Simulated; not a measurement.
# Pt2ThSi2, r2SCAN: a self-consistent calculation at fixed positions

Program: an electronic-structure code (development build), plane waves with its own PAW datasets. The cell is a known structure type with other elements put in, then strained and with its atoms displaced. It was generated, and needn't be a real material.

## Input

Lengths are in Å, energies in eV and positions fractional. Keys for the starting density, mixing and convergence are left out.

```yaml
crystal:
  lattice:
    - [-0.009342, 4.051136, 0.064551]
    - [4.166839, -0.009342, -0.021083]
    - [2.104705, 1.941426, -5.057094]
  atoms:
    - { symbol: Pt, position: [0.747653, 0.273947, 0.502493] }
    - { symbol: Pt, position: [0.242495, 0.74288, 0.483386] }
    - { symbol: Th, position: [0.989032, 0.003072, 0.010754] }
    - { symbol: Si, position: [0.390725, 0.37469, 0.243594] }
    - { symbol: Si, position: [0.596359, 0.62602, 0.745533] }
kpoints:
  mp_grid: { grid: [5, 5, 4], shift: [0.5, 0.0, 0.0] }
magnetization:
  spin_polarized: false
scf:
  occupations: { method: fermi_dirac }
  lower_state_search: "off"
hamiltonian:
  pseudopotentials: { kind: paw }
  xc: r2scan
basis:
  ecutwfc: 500
```

## Result

- Free energy: -39601.1634 eV per cell, -7920.2327 eV per atom (its zero depends on the PAW datasets)
- Energy extrapolated to zero smearing: -39601.1262 eV per cell
- Valence electrons: 56
- k-points at the start of the run: 51
- Spin: not polarised

Electrons near each atom are the smooth valence density's integral over a sphere (radii in Å: Pt 1.40, Th 1.40, Si 1.40). The spheres may overlap, only waves up to 11 Å⁻¹ are summed, and the values aren't ionic charges.

| Atom | Electrons |
|---|---|
| Pt 1 | 17.43 |
| Pt 2 | 17.44 |
| Th 3 | 8.55 |
| Si 4 | 4.00 |
| Si 5 | 3.95 |

Long-wave Fourier components of the smooth valence density, as its integral over the cell times exp(-iG·r), in electrons:

| h k l | d, Å | Re | Im |
|---|---|---|---|
| 0 0 1 | 5.077 | -22.0 | -1.86 |
| 0 1 1 | 3.868 | 7.25 | -0.64 |
| 0 1 0 | 3.841 | 0.56 | 0.02 |
| 1 0 0 | 3.803 | 3.15 | 0.29 |
| 1 0 1 | 3.721 | 1.41 | -0.31 |
| 1 -1 0 | 2.910 | -15.7 | -1.39 |
| 1 1 1 | 2.898 | -15.5 | -0.38 |
| 0 1 2 | 2.640 | -0.44 | -0.52 |
| 1 0 -1 | 2.638 | 4.41 | 0.38 |
| 0 1 -1 | 2.614 | 4.30 | 0.03 |
| 1 -1 -1 | 2.558 | 20.9 | 1.12 |
| 1 0 2 | 2.558 | 5.93 | 0.23 |
| 0 0 2 | 2.538 | 19.2 | 1.18 |
| 1 1 0 | 2.534 | 20.7 | -0.27 |

This state isn't known to be the ground state.
